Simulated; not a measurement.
# Dy4As4Te4, PBE: a self-consistent calculation at fixed positions

Program: an electronic-structure code (development build), plane waves with its own PAW datasets. The cell is strained, with displaced atoms. It was generated, and needn't be a real material.

## Input

Lengths are in Å, energies in eV and positions fractional. Keys for the starting density, mixing and convergence are left out.

```yaml
crystal:
  lattice:
    - [7.538414, -0.123518, 0.141552]
    - [-0.066325, 4.036077, -0.073454]
    - [0.185627, -0.179388, 10.189011]
  atoms:
    - { symbol: Dy, position: [0.251275, 0.332938, 0.333131] }
    - { symbol: Dy, position: [0.204837, 0.76189, 0.853754] }
    - { symbol: Dy, position: [0.731404, 0.291829, 0.140891] }
    - { symbol: Dy, position: [0.750031, 0.70656, 0.662733] }
    - { symbol: As, position: [0.093945, 0.308641, 0.040941] }
    - { symbol: As, position: [0.38106, 0.799406, 0.560093] }
    - { symbol: As, position: [0.623722, 0.214415, 0.470779] }
    - { symbol: As, position: [0.883384, 0.687517, 0.957931] }
    - { symbol: Te, position: [0.073336, 0.250036, 0.663473] }
    - { symbol: Te, position: [0.410179, 0.817117, 0.164205] }
    - { symbol: Te, position: [0.611243, 0.271352, 0.858332] }
    - { symbol: Te, position: [0.919399, 0.850571, 0.375551] }
kpoints:
  mp_grid: { grid: [3, 5, 2], shift: [0.5, 0.0, 0.5] }
magnetization:
  spin_polarized: false
scf:
  occupations: { method: fermi_dirac }
  lower_state_search: "off"
hamiltonian:
  pseudopotentials: { kind: paw }
  xc: pbe
basis:
  ecutwfc: 420
```

## Result

- Free energy: -89762.3676 eV per cell, -7480.1973 eV per atom (its zero depends on the PAW datasets)
- Energy extrapolated to zero smearing: -89760.8525 eV per cell
- Valence electrons: 204
- k-points at the start of the run: 15
- Spin: not polarised

Electrons near each atom are the smooth valence density's integral over a sphere (radii in Å: Dy 1.40, As 1.40, Te 1.40). The spheres may overlap, only waves up to 11 Å⁻¹ are summed, and the values aren't ionic charges.

| Atom | Electrons |
|---|---|
| Dy 1 | 17.90 |
| Dy 2 | 18.00 |
| Dy 3 | 17.92 |
| Dy 4 | 17.94 |
| As 5 | 14.11 |
| As 6 | 13.89 |
| As 7 | 13.94 |
| As 8 | 14.22 |
| Te 9 | 14.19 |
| Te 10 | 14.24 |
| Te 11 | 14.21 |
| Te 12 | 14.13 |

Long-wave Fourier components of the smooth valence density, as its integral over the cell times exp(-iG·r), in electrons:

| h k l | d, Å | Re | Im |
|---|---|---|---|
| 0 0 1 | 10.179 | 3.18 | 3.99 |
| 1 0 0 | 7.532 | 6.95 | 4.63 |
| 1 0 1 | 6.162 | 7.38 | 8.69 |
| 1 0 -1 | 5.953 | 18.8 | -6.04 |
| 0 0 2 | 5.090 | 5.20 | -2.01 |
| 1 0 2 | 4.289 | 19.8 | 18.0 |
| 1 0 -2 | 4.148 | -13.5 | -0.77 |
| 0 1 0 | 4.033 | -6.86 | -1.59 |
| 0 1 -1 | 3.795 | 10.2 | -0.43 |
| 2 0 0 | 3.766 | -29.4 | -10.6 |
| 0 1 1 | 3.705 | -36.5 | -5.06 |
| 1 -1 0 | 3.603 | -13.6 | -5.31 |
| 2 0 1 | 3.574 | 21.6 | -9.38 |
| 1 1 0 | 3.509 | -0.53 | -0.40 |

This state isn't known to be the ground state.
